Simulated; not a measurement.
# HfI2F2, r2SCAN: a self-consistent calculation at fixed positions

Program: an electronic-structure code (development build), plane waves with its own PAW datasets. The cell is a known structure type with other elements put in, then strained and with its atoms displaced. It was generated, and needn't be a real material.

## Input

Lengths are in Å, energies in eV and positions fractional. Keys for the starting density, mixing and convergence are left out.

```yaml
crystal:
  lattice:
    - [0.015683, 4.069856, -0.000759]
    - [3.901851, 0.015054, 0.001727]
    - [1.954935, 2.04407, -8.632306]
  atoms:
    - { symbol: Hf, position: [0.014152, 0.994985, 0.006024] }
    - { symbol: I, position: [0.15139, 0.172676, 0.67979] }
    - { symbol: I, position: [0.838982, 0.852, 0.324646] }
    - { symbol: F, position: [0.509585, 0.992625, 0.013828] }
    - { symbol: F, position: [0.000534, 0.473818, 0.001796] }
kpoints:
  mp_grid: { grid: [5, 5, 2], shift: [0.0, 0.5, 0.5] }
magnetization:
  spin_polarized: false
scf:
  occupations: { method: gaussian, width: 0.0702 }
  lower_state_search: "off"
hamiltonian:
  pseudopotentials: { kind: paw }
  xc: r2scan
basis:
  ecutwfc: 500
```

## Result

- Free energy: -32414.7685 eV per cell, -6482.9537 eV per atom (its zero depends on the PAW datasets)
- Energy extrapolated to zero smearing: -32414.7685 eV per cell
- Valence electrons: 74
- k-points at the start of the run: 25
- Spin: not polarised

Electrons near each atom are the smooth valence density's integral over a sphere (radii in Å: Hf 1.40, I 1.40, F 0.96). The spheres may overlap, only waves up to 11 Å⁻¹ are summed, and the values aren't ionic charges.

| Atom | Electrons |
|---|---|
| Hf 1 | 24.38 |
| I 2 | 15.12 |
| I 3 | 15.14 |
| F 4 | 6.82 |
| F 5 | 6.89 |

Long-wave Fourier components of the smooth valence density, as its integral over the cell times exp(-iG·r), in electrons:

| h k l | d, Å | Re | Im |
|---|---|---|---|
| 0 0 1 | 8.633 | 23.8 | -1.38 |
| 0 0 2 | 4.316 | 16.6 | -2.33 |
| 1 0 1 | 3.962 | 32.4 | -1.51 |
| 1 0 0 | 3.961 | 33.7 | -1.01 |
| 0 1 0 | 3.807 | 32.7 | -1.10 |
| 0 1 1 | 3.805 | 32.4 | -2.47 |
| 1 0 2 | 3.324 | -3.62 | -1.88 |
| 1 0 -1 | 3.322 | -3.37 | -1.98 |
| 0 1 -1 | 3.231 | -3.19 | 2.35 |
| 0 1 2 | 3.228 | -3.13 | -0.10 |
| 0 0 3 | 2.878 | 46.0 | -4.24 |
| 1 1 1 | 2.827 | 25.3 | -3.03 |
| 1 -1 0 | 2.806 | 25.0 | 1.48 |
| 1 1 0 | 2.687 | -1.46 | -1.34 |

This state isn't known to be the ground state.
